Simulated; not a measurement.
# O2LiCr, RPBE: a self-consistent calculation at fixed positions

Program: an electronic-structure code (development build), plane waves with its own PAW datasets. The cell matches entry 1532839 of the Crystallography Open Database, at 1.023 times its volume per atom.

## Input

Lengths are in Å, energies in eV and positions fractional. Keys for the starting density, mixing and convergence are left out.

```yaml
crystal:
  lattice:
    - [2.923029, 0.0, 0.0]
    - [-1.461515, 2.531418, 0.0]
    - [0.0, -1.687609, 4.846899]
  atoms:
    - { symbol: O, position: [0.2416, 0.4832, 0.7248] }
    - { symbol: O, position: [0.7584, 0.5168, 0.2752] }
    - { symbol: Li, position: [0.0, 0.0, 0.0] }
    - { symbol: Cr, position: [0.5, 0.0, 0.5] }
kpoints:
  mp_grid: { grid: [7, 7, 4], shift: [0.0, 0.0, 0.5] }
magnetization:
  spin_polarized: false
scf:
  occupations: { method: gaussian, width: 0.0306 }
  lower_state_search: "off"
hamiltonian:
  pseudopotentials: { kind: paw }
  xc: rpbe
basis:
  ecutwfc: 420
```

## Result

- Free energy: -4728.0871 eV per cell, -1182.0218 eV per atom (its zero depends on the PAW datasets)
- Energy extrapolated to zero smearing: -4728.0854 eV per cell
- Valence electrons: 29
- k-points at the start of the run: 56
- Spin: not polarised

Electrons near each atom are the smooth valence density's integral over a sphere (radii in Å: O 0.95, Li 1.40, Cr 1.40). The spheres may overlap, only waves up to 11 Å⁻¹ are summed, and the values aren't ionic charges.

| Atom | Electrons |
|---|---|
| O 1 | 5.73 |
| O 2 | 5.73 |
| Li 3 | 3.19 |
| Cr 4 | 14.12 |

Long-wave Fourier components of the smooth valence density, as its integral over the cell times exp(-iG·r), in electrons:

| h k l | d, Å | Re | Im |
|---|---|---|---|
| 0 0 1 | 4.847 | -11.0 | 0.00 |
| 1 0 0 | 2.494 | -6.07 | 0.00 |
| 1 -1 0 | 2.494 | -6.07 | 0.00 |
| 0 1 -1 | 2.494 | -6.07 | 0.00 |
| 0 0 2 | 2.423 | 2.38 | 0.00 |
| 1 0 -1 | 2.391 | 2.09 | 0.00 |
| 1 -1 1 | 2.391 | 2.09 | 0.00 |
| 0 1 0 | 2.391 | 2.09 | 0.00 |
| 1 0 1 | 2.077 | 14.6 | 0.00 |
| 1 -1 -1 | 2.077 | 14.6 | 0.00 |
| 0 1 -2 | 2.077 | 14.6 | 0.00 |
| 0 1 1 | 1.909 | -3.38 | 0.00 |
| 1 0 -2 | 1.909 | -3.38 | 0.00 |
| 1 -1 2 | 1.909 | -3.38 | 0.00 |

This state isn't known to be the ground state.
